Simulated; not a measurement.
# CsCdCl3Pr3InN, r2SCAN: a self-consistent calculation at fixed positions

Program: an electronic-structure code (development build), plane waves with its own PAW datasets. The cell is a stack of two films. It was generated, and needn't be a real material.

## Input

Lengths are in Å, energies in eV and positions fractional. Keys for the starting density, mixing and convergence are left out.

```yaml
crystal:
  lattice:
    - [5.275199, -0.056051, -0.085691]
    - [-0.056051, 5.255367, 0.003375]
    - [-0.181164, 0.007134, 10.978778]
  atoms:
    - { symbol: Cs, position: [0.666945, 0.836368, 0.388258] }
    - { symbol: Cd, position: [0.109773, 0.332691, 0.124256] }
    - { symbol: Cl, position: [0.649068, 0.370473, 0.151234] }
    - { symbol: Cl, position: [0.195049, 0.865164, 0.121214] }
    - { symbol: Cl, position: [0.125986, 0.359813, 0.398163] }
    - { symbol: Pr, position: [0.420201, 0.610809, 0.863234] }
    - { symbol: Pr, position: [0.443494, 0.129783, 0.651309] }
    - { symbol: Pr, position: [0.929236, 0.129624, 0.843355] }
    - { symbol: In, position: [0.930701, 0.676822, 0.627981] }
    - { symbol: "N", position: [0.432703, 0.146423, 0.866022] }
kpoints:
  mp_grid: { grid: [4, 4, 2], shift: [0.5, 0.0, 0.5] }
magnetization:
  spin_polarized: false
scf:
  occupations: { method: fermi_dirac }
  lower_state_search: standard
hamiltonian:
  pseudopotentials: { kind: paw }
  xc: r2scan
basis:
  ecutwfc: 500
```

## Result

- Free energy: -44052.7645 eV per cell, -4405.2765 eV per atom (its zero depends on the PAW datasets)
- Energy extrapolated to zero smearing: -44052.2694 eV per cell
- Valence electrons: 107
- k-points at the start of the run: 16
- Spin: not polarised

Electrons near each atom are the smooth valence density's integral over a sphere (radii in Å: Cs 1.40, Cd 1.40, Cl 1.28, Pr 1.40, In 1.40, N 1.02). The spheres may overlap, only waves up to 11 Å⁻¹ are summed, and the values aren't ionic charges.

| Atom | Electrons |
|---|---|
| Cs 1 | 6.70 |
| Cd 2 | 18.64 |
| Cl 3 | 6.23 |
| Cl 4 | 6.22 |
| Cl 5 | 6.18 |
| Pr 6 | 10.36 |
| Pr 7 | 10.45 |
| Pr 8 | 10.39 |
| In 9 | 11.43 |
| N 10 | 4.71 |

Long-wave Fourier components of the smooth valence density, as its integral over the cell times exp(-iG·r), in electrons:

| h k l | d, Å | Re | Im |
|---|---|---|---|
| 0 0 1 | 10.974 | 13.0 | 8.68 |
| 0 0 2 | 5.487 | -8.31 | -14.0 |
| 1 0 0 | 5.272 | 9.82 | -11.7 |
| 0 1 0 | 5.255 | -5.56 | -15.9 |
| 1 0 -1 | 4.814 | 8.50 | -1.96 |
| 0 1 1 | 4.741 | -12.2 | -4.71 |
| 0 1 -1 | 4.738 | 3.17 | -25.0 |
| 1 0 1 | 4.693 | -3.21 | -22.8 |
| 1 0 -2 | 3.865 | 9.96 | 13.7 |
| 0 1 2 | 3.796 | -8.86 | 11.4 |
| 0 1 -2 | 3.794 | 4.22 | -3.84 |
| 1 -1 0 | 3.762 | 2.99 | 8.93 |
| 1 0 2 | 3.741 | -4.74 | -17.1 |
| 1 1 0 | 3.683 | -17.5 | -1.16 |

This state isn't known to be the ground state.
